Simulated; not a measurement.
# Ti4Zr6Ga6, PBE: a self-consistent calculation at fixed positions

Program: an electronic-structure code (development build), plane waves with its own PAW datasets. The cell is strained, with displaced atoms. It was generated, and needn't be a real material.

## Input

Lengths are in Å, energies in eV and positions fractional. Keys for the starting density, mixing and convergence are left out.

```yaml
crystal:
  lattice:
    - [7.693413, -0.114872, 0.038771]
    - [-3.946189, 6.893715, 0.0308]
    - [0.026966, 0.040304, 5.381901]
  atoms:
    - { symbol: Ti, position: [0.307781, 0.645368, 0.025945] }
    - { symbol: Ti, position: [0.675502, 0.364381, 0.494468] }
    - { symbol: Ti, position: [0.666172, 0.329374, 0.007381] }
    - { symbol: Ti, position: [0.327299, 0.645636, 0.501126] }
    - { symbol: Zr, position: [0.234727, 0.005021, 0.24329] }
    - { symbol: Zr, position: [0.248473, 0.230201, 0.726994] }
    - { symbol: Zr, position: [0.003059, 0.246364, 0.250229] }
    - { symbol: Zr, position: [0.719472, 0.968441, 0.750067] }
    - { symbol: Zr, position: [0.764741, 0.758227, 0.256406] }
    - { symbol: Zr, position: [0.012567, 0.774186, 0.742892] }
    - { symbol: Ga, position: [0.616981, 0.99537, 0.241179] }
    - { symbol: Ga, position: [0.595338, 0.627628, 0.796446] }
    - { symbol: Ga, position: [0.004127, 0.599695, 0.246653] }
    - { symbol: Ga, position: [0.398905, 0.992983, 0.738126] }
    - { symbol: Ga, position: [0.396708, 0.404391, 0.241965] }
    - { symbol: Ga, position: [0.999037, 0.362239, 0.725879] }
kpoints:
  mp_grid: { grid: [3, 3, 4], shift: [0.0, 0.5, 0.5] }
magnetization:
  spin_polarized: false
scf:
  occupations: { method: fermi_dirac }
  lower_state_search: "off"
hamiltonian:
  pseudopotentials: { kind: paw }
  xc: pbe
basis:
  ecutwfc: 420
```

## Result

- Free energy: -57805.5883 eV per cell, -3612.8493 eV per atom (its zero depends on the PAW datasets)
- Energy extrapolated to zero smearing: -57805.3310 eV per cell
- Valence electrons: 198
- k-points at the start of the run: 18
- Spin: not polarised

Electrons near each atom are the smooth valence density's integral over a sphere (radii in Å: Ti 1.40, Zr 1.40, Ga 1.40). The spheres may overlap, only waves up to 11 Å⁻¹ are summed, and the values aren't ionic charges.

| Atom | Electrons |
|---|---|
| Ti 1 | 11.08 |
| Ti 2 | 10.93 |
| Ti 3 | 10.87 |
| Ti 4 | 11.04 |
| Zr 5 | 10.07 |
| Zr 6 | 10.13 |
| Zr 7 | 10.17 |
| Zr 8 | 10.22 |
| Zr 9 | 10.15 |
| Zr 10 | 10.09 |
| Ga 11 | 12.43 |
| Ga 12 | 12.58 |
| Ga 13 | 12.55 |
| Ga 14 | 12.51 |
| Ga 15 | 12.56 |
| Ga 16 | 12.42 |

Long-wave Fourier components of the smooth valence density, as its integral over the cell times exp(-iG·r), in electrons:

| h k l | d, Å | Re | Im |
|---|---|---|---|
| 0 1 0 | 6.833 | -13.1 | 1.77 |
| 1 -1 0 | 6.789 | -9.22 | 5.25 |
| 1 0 0 | 6.619 | -12.5 | -1.66 |
| 0 0 1 | 5.381 | 0.26 | -3.11 |
| 0 1 1 | 4.259 | -0.75 | 8.85 |
| 1 -1 1 | 4.221 | -0.14 | 0.72 |
| 1 -1 -1 | 4.214 | 2.04 | -0.02 |
| 1 0 1 | 4.209 | -3.15 | -0.77 |
| 0 1 -1 | 4.197 | 0.56 | -3.80 |
| 1 0 -1 | 4.143 | -4.70 | 5.14 |
| 1 -2 0 | 3.971 | -4.83 | -3.81 |
| 1 1 0 | 3.870 | -7.48 | -0.39 |
| 2 -1 0 | 3.845 | -8.35 | -2.49 |
| 0 2 0 | 3.417 | 0.87 | 3.28 |

This state isn't known to be the ground state.
